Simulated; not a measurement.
# Se8PbMo6, PBE: a self-consistent calculation at fixed positions

Program: an electronic-structure code (development build), plane waves with its own PAW datasets. The cell is a known structure type with other elements put in, then strained and with its atoms displaced. It was generated, and needn't be a real material.

## Input

Lengths are in Å, energies in eV and positions fractional. Keys for the starting density, mixing and convergence are left out.

```yaml
crystal:
  lattice:
    - [4.715482, 2.500774, 4.178544]
    - [-4.650064, 2.911643, 3.813623]
    - [0.388532, -5.494386, 4.053142]
  atoms:
    - { symbol: Se, position: [0.234652, 0.22915, 0.248658] }
    - { symbol: Se, position: [0.71765, 0.787179, 0.750663] }
    - { symbol: Se, position: [0.361121, 0.121437, 0.744765] }
    - { symbol: Se, position: [0.733939, 0.427221, 0.117708] }
    - { symbol: Se, position: [0.117005, 0.770608, 0.363494] }
    - { symbol: Se, position: [0.605913, 0.849409, 0.25567] }
    - { symbol: Se, position: [0.275257, 0.634349, 0.841312] }
    - { symbol: Se, position: [0.865895, 0.202415, 0.644365] }
    - { symbol: Pb, position: [0.01064, 0.03083, 0.987494] }
    - { symbol: Mo, position: [0.264529, 0.444162, 0.543974] }
    - { symbol: Mo, position: [0.588842, 0.201694, 0.386536] }
    - { symbol: Mo, position: [0.37897, 0.577294, 0.248945] }
    - { symbol: Mo, position: [0.743219, 0.565882, 0.428227] }
    - { symbol: Mo, position: [0.399931, 0.803545, 0.57371] }
    - { symbol: Mo, position: [0.593329, 0.424909, 0.784919] }
kpoints:
  mp_grid: { grid: [3, 3, 3], shift: [0.0, 0.0, 0.5] }
magnetization:
  spin_polarized: false
scf:
  occupations: { method: fermi_dirac }
  lower_state_search: "off"
hamiltonian:
  pseudopotentials: { kind: paw }
  xc: pbe
basis:
  ecutwfc: 420
```

## Result

- Free energy: -85396.1565 eV per cell, -5693.0771 eV per atom (its zero depends on the PAW datasets)
- Energy extrapolated to zero smearing: -85396.0348 eV per cell
- Valence electrons: 226
- k-points at the start of the run: 14
- Spin: not polarised

Electrons near each atom are the smooth valence density's integral over a sphere (radii in Å: Se 1.40, Pb 1.40, Mo 1.40). The spheres may overlap, only waves up to 11 Å⁻¹ are summed, and the values aren't ionic charges.

| Atom | Electrons |
|---|---|
| Se 1 | 15.25 |
| Se 2 | 15.15 |
| Se 3 | 15.28 |
| Se 4 | 15.44 |
| Se 5 | 15.39 |
| Se 6 | 15.46 |
| Se 7 | 15.52 |
| Se 8 | 15.08 |
| Pb 9 | 11.92 |
| Mo 10 | 13.14 |
| Mo 11 | 12.71 |
| Mo 12 | 13.36 |
| Mo 13 | 12.90 |
| Mo 14 | 13.24 |
| Mo 15 | 12.81 |

Long-wave Fourier components of the smooth valence density, as the integral over the cell of the density times exp(-iG·r), in electrons:

| h k l | d, Å | Re | Im |
|---|---|---|---|
| 0 0 1 | 6.788 | -29.1 | -0.98 |
| 1 0 0 | 6.735 | -34.8 | -4.35 |
| 0 1 0 | 6.669 | -17.2 | 4.93 |
| 1 0 1 | 5.068 | 9.91 | 3.51 |
| 0 1 -1 | 4.893 | 0.27 | -12.4 |
| 1 1 0 | 4.822 | 18.7 | -9.42 |
| 1 -1 0 | 4.660 | 10.7 | 4.88 |
| 0 1 1 | 4.632 | 6.13 | 3.03 |
| 1 0 -1 | 4.538 | 12.3 | 6.37 |
| 1 -1 1 | 4.065 | 8.00 | -6.37 |
| 1 1 1 | 4.006 | 10.1 | -1.78 |
| 1 1 -1 | 3.860 | 10.2 | -14.9 |
| 1 -1 -1 | 3.651 | 23.6 | -2.93 |
| 0 0 2 | 3.394 | -44.1 | 8.07 |

This state isn't known to be the ground state.
